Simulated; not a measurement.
# CaS6AgP2, r2SCAN: a self-consistent calculation at fixed positions

Program: an electronic-structure code (development build), plane waves with its own PAW datasets. The cell is a crystal's, with a point defect. It was generated, and needn't be a real material.

## Input

Lengths are in Å, energies in eV and positions fractional. Keys for the starting density, mixing and convergence are left out.

```yaml
crystal:
  lattice:
    - [6.114213, 0.003996, -0.007896]
    - [3.053634, -5.281486, -0.002077]
    - [1.956724, 0.003543, -6.376547]
  atoms:
    - { symbol: Ca, position: [0.324262, 0.346527, 0.000267] }
    - { symbol: S, position: [0.399329, 0.655673, 0.740558] }
    - { symbol: S, position: [0.951797, 0.649846, 0.256308] }
    - { symbol: Ag, position: [0.662958, 0.65971, 0.996899] }
    - { symbol: S, position: [0.729053, 0.03254, 0.745671] }
    - { symbol: P, position: [0.240661, 0.046937, 0.242772] }
    - { symbol: P, position: [0.049984, 0.99816, 0.841154] }
    - { symbol: S, position: [0.960449, 0.996193, 0.158979] }
    - { symbol: S, position: [0.571144, 0.316673, 0.261132] }
    - { symbol: S, position: [0.11311, 0.328248, 0.760331] }
kpoints:
  mp_grid: { grid: [4, 4, 3], shift: [0.5, 0.5, 0.0] }
magnetization:
  spin_polarized: false
scf:
  occupations: { method: fermi_dirac }
  lower_state_search: "off"
hamiltonian:
  pseudopotentials: { kind: paw }
  xc: r2scan
basis:
  ecutwfc: 500
```

## Result

- Free energy: -16378.5853 eV per cell, -1637.8585 eV per atom (its zero depends on the PAW datasets)
- Energy extrapolated to zero smearing: -16378.5112 eV per cell
- Valence electrons: 75
- k-points at the start of the run: 24
- Spin: not polarised

Electrons near each atom are the smooth valence density's integral over a sphere (radii in Å: Ca 1.40, S 1.32, Ag 1.40, P 1.39). The spheres may overlap, only waves up to 11 Å⁻¹ are summed, and the values aren't ionic charges.

| Atom | Electrons |
|---|---|
| Ca 1 | 9.18 |
| S 2 | 5.39 |
| S 3 | 5.34 |
| Ag 4 | 17.98 |
| S 5 | 5.36 |
| P 6 | 4.51 |
| P 7 | 5.22 |
| S 8 | 5.86 |
| S 9 | 5.28 |
| S 10 | 5.38 |

Long-wave Fourier components of the smooth valence density, as its integral over the cell times exp(-iG·r), in electrons:

| h k l | d, Å | Re | Im |
|---|---|---|---|
| 0 0 1 | 6.374 | 29.8 | 0.56 |
| 0 1 0 | 5.284 | -6.94 | 4.74 |
| 1 0 0 | 5.115 | -5.02 | 5.51 |
| 1 1 0 | 5.111 | -4.29 | -3.98 |
| 1 0 1 | 4.613 | -5.13 | 4.05 |
| 1 1 1 | 4.608 | -4.76 | -7.62 |
| 0 1 -1 | 4.069 | -8.03 | 6.54 |
| 0 1 1 | 4.066 | -8.90 | 6.45 |
| 1 0 -1 | 3.565 | -8.86 | 7.60 |
| 1 1 -1 | 3.565 | -9.31 | -7.33 |
| 0 0 2 | 3.187 | 1.46 | 0.01 |
| 1 0 2 | 3.086 | -10.4 | 5.53 |
| 1 1 2 | 3.084 | -8.67 | -10.2 |
| 1 -1 0 | 3.018 | 21.6 | 1.49 |

This state isn't known to be the ground state.
